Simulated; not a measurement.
# Co6F6Li, r2SCAN: a self-consistent calculation at fixed positions

Program: an electronic-structure code (development build), plane waves with its own PAW datasets. The cell is a known structure type with other elements put in, then strained and with its atoms displaced. It was generated, and needn't be a real material.

## Input

Lengths are in Å, energies in eV and positions fractional. Keys for the starting density, mixing and convergence are left out.

```yaml
crystal:
  lattice:
    - [4.675134, 0.021662, -0.007978]
    - [-2.318807, 4.025473, 0.007295]
    - [-0.012214, 0.005845, 7.124085]
  atoms:
    - { symbol: Co, position: [0.502436, 0.016861, 0.245407] }
    - { symbol: Co, position: [0.476631, 0.51714, 0.255112] }
    - { symbol: Co, position: [0.985372, 0.487647, 0.27214] }
    - { symbol: Co, position: [0.021927, 0.529549, 0.767909] }
    - { symbol: Co, position: [0.524269, 0.532632, 0.738014] }
    - { symbol: Co, position: [0.535962, 0.988574, 0.74685] }
    - { symbol: F, position: [0.042086, 0.049254, 0.315902] }
    - { symbol: F, position: [0.968496, 0.013355, 0.698829] }
    - { symbol: F, position: [0.382354, 0.697287, 0.503798] }
    - { symbol: F, position: [0.681257, 0.319675, 0.510776] }
    - { symbol: Li, position: [0.979636, 0.945468, 0.003365] }
    - { symbol: F, position: [0.323396, 0.652469, 0.999257] }
    - { symbol: F, position: [0.61853, 0.332563, 0.004296] }
kpoints:
  mp_grid: { grid: [5, 5, 3], shift: [0.0, 0.5, 0.0] }
magnetization:
  spin_polarized: false
scf:
  occupations: { method: cold, width: 0.1109 }
  lower_state_search: "off"
hamiltonian:
  pseudopotentials: { kind: paw }
  xc: r2scan
basis:
  ecutwfc: 500
```

## Result

- Free energy: -35836.7529 eV per cell, -2756.6733 eV per atom (its zero depends on the PAW datasets)
- Energy extrapolated to zero smearing: -35836.7545 eV per cell
- Valence electrons: 147
- k-points at the start of the run: 38
- Spin: not polarised

Electrons near each atom are the smooth valence density's integral over a sphere (radii in Å: Co 1.39, F 0.96, Li 1.40). The spheres may overlap, only waves up to 11 Å⁻¹ are summed, and the values aren't ionic charges.

| Atom | Electrons |
|---|---|
| Co 1 | 16.70 |
| Co 2 | 16.77 |
| Co 3 | 16.67 |
| Co 4 | 16.67 |
| Co 5 | 16.87 |
| Co 6 | 16.98 |
| F 7 | 6.69 |
| F 8 | 6.71 |
| F 9 | 6.75 |
| F 10 | 6.73 |
| Li 11 | 2.65 |
| F 12 | 6.73 |
| F 13 | 6.71 |

Long-wave Fourier components of the smooth valence density, as its integral over the cell times exp(-iG·r), in electrons:

| h k l | d, Å | Re | Im |
|---|---|---|---|
| 0 0 1 | 7.124 | -4.23 | 0.64 |
| 1 0 0 | 4.062 | -28.1 | 2.84 |
| 0 1 0 | 4.036 | -24.9 | 3.80 |
| 1 -1 0 | 4.029 | -24.7 | 8.18 |
| 0 0 2 | 3.562 | -64.1 | 3.70 |
| 1 0 -1 | 3.532 | 4.89 | -3.01 |
| 1 0 1 | 3.525 | -7.65 | -2.13 |
| 0 1 1 | 3.514 | -10.6 | 1.82 |
| 1 -1 -1 | 3.513 | 1.81 | -3.36 |
| 0 1 -1 | 3.509 | 6.03 | 0.49 |
| 1 -1 1 | 3.502 | -4.83 | -2.24 |
| 1 0 -2 | 2.681 | 3.76 | -11.2 |
| 1 0 2 | 2.675 | 9.29 | 7.24 |
| 1 -1 -2 | 2.674 | 8.28 | -2.20 |

This state isn't known to be the ground state.
